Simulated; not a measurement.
# Cr6Pt2, r2SCAN: a self-consistent calculation at fixed positions

Program: an electronic-structure code (development build), plane waves with its own PAW datasets. The cell is a slab in vacuum. It was generated, and needn't be a real material.

## Input

Lengths are in Å, energies in eV and positions fractional. Keys for the starting density, mixing and convergence are left out.

```yaml
crystal:
  lattice:
    - [4.61302, 0.0, 0.0]
    - [0.029933, 4.483635, 0.0]
    - [0.0, 0.0, 20.43402226]
  atoms:
    - { symbol: Cr, position: [0.011809, 0.497955, 0.41597293] }
    - { symbol: Cr, position: [0.772178, 0.992109, 0.47069172] }
    - { symbol: Cr, position: [0.032702, 0.500922, 0.52812309] }
    - { symbol: Cr, position: [0.273917, 0.004424, 0.47303613] }
    - { symbol: Cr, position: [0.555948, 0.74231, 0.58151853] }
    - { symbol: Cr, position: [0.561623, 0.234797, 0.58315534] }
    - { symbol: Pt, position: [0.061426, 0.985107, 0.58402708] }
    - { symbol: Pt, position: [0.529606, 0.484166, 0.47608162] }
kpoints:
  mp_grid: { grid: [4, 4, 1], shift: [0.0, 0.5, 0.0] }
magnetization:
  spin_polarized: false
scf:
  occupations: { method: fermi_dirac }
  lower_state_search: "off"
hamiltonian:
  pseudopotentials: { kind: paw }
  xc: r2scan
efield:
  axis: 3
  dipole_correction: true
basis:
  ecutwfc: 500
```

## Result

- Free energy: -45359.7333 eV per cell, -5669.9667 eV per atom (its zero depends on the PAW datasets)
- Energy extrapolated to zero smearing: -45359.5171 eV per cell
- Valence electrons: 120
- k-points at the start of the run: 8
- Spin: not polarised

Electrons near each atom are the smooth valence density's integral over a sphere (radii in Å: Cr 1.40, Pt 1.40). The spheres may overlap, only waves up to 11 Å⁻¹ are summed, and the values aren't ionic charges.

| Atom | Electrons |
|---|---|
| Cr 1 | 13.28 |
| Cr 2 | 13.83 |
| Cr 3 | 13.86 |
| Cr 4 | 13.86 |
| Cr 5 | 13.86 |
| Cr 6 | 13.82 |
| Pt 7 | 17.28 |
| Pt 8 | 17.52 |

Long-wave Fourier components of the smooth valence density, as the integral over the cell of the density times exp(-iG·r), in electrons:

| h k l | d, Å | Re | Im |
|---|---|---|---|
| 0 0 1 | 20.434 | -110 | 10.6 |
| 0 0 2 | 10.217 | 83.0 | -16.6 |
| 0 0 3 | 6.811 | -47.9 | 15.4 |
| 0 0 4 | 5.109 | 14.6 | -7.26 |
| 1 0 0 | 4.613 | 0.37 | 2.38 |
| 1 0 1 | 4.500 | -0.60 | -7.54 |
| 1 0 -1 | 4.500 | 1.00 | 3.30 |
| 0 1 0 | 4.484 | 0.73 | 0.14 |
| 0 1 1 | 4.379 | -1.04 | 8.92 |
| 0 1 -1 | 4.379 | 0.63 | -8.99 |
| 1 0 2 | 4.204 | -0.37 | 9.91 |
| 1 0 -2 | 4.204 | -2.87 | -7.12 |
| 0 1 2 | 4.106 | 0.37 | -14.4 |
| 0 1 -2 | 4.106 | -2.60 | 13.9 |

This state isn't known to be the ground state. Spin polarisation was switched off, and a magnetic state may lie much lower.
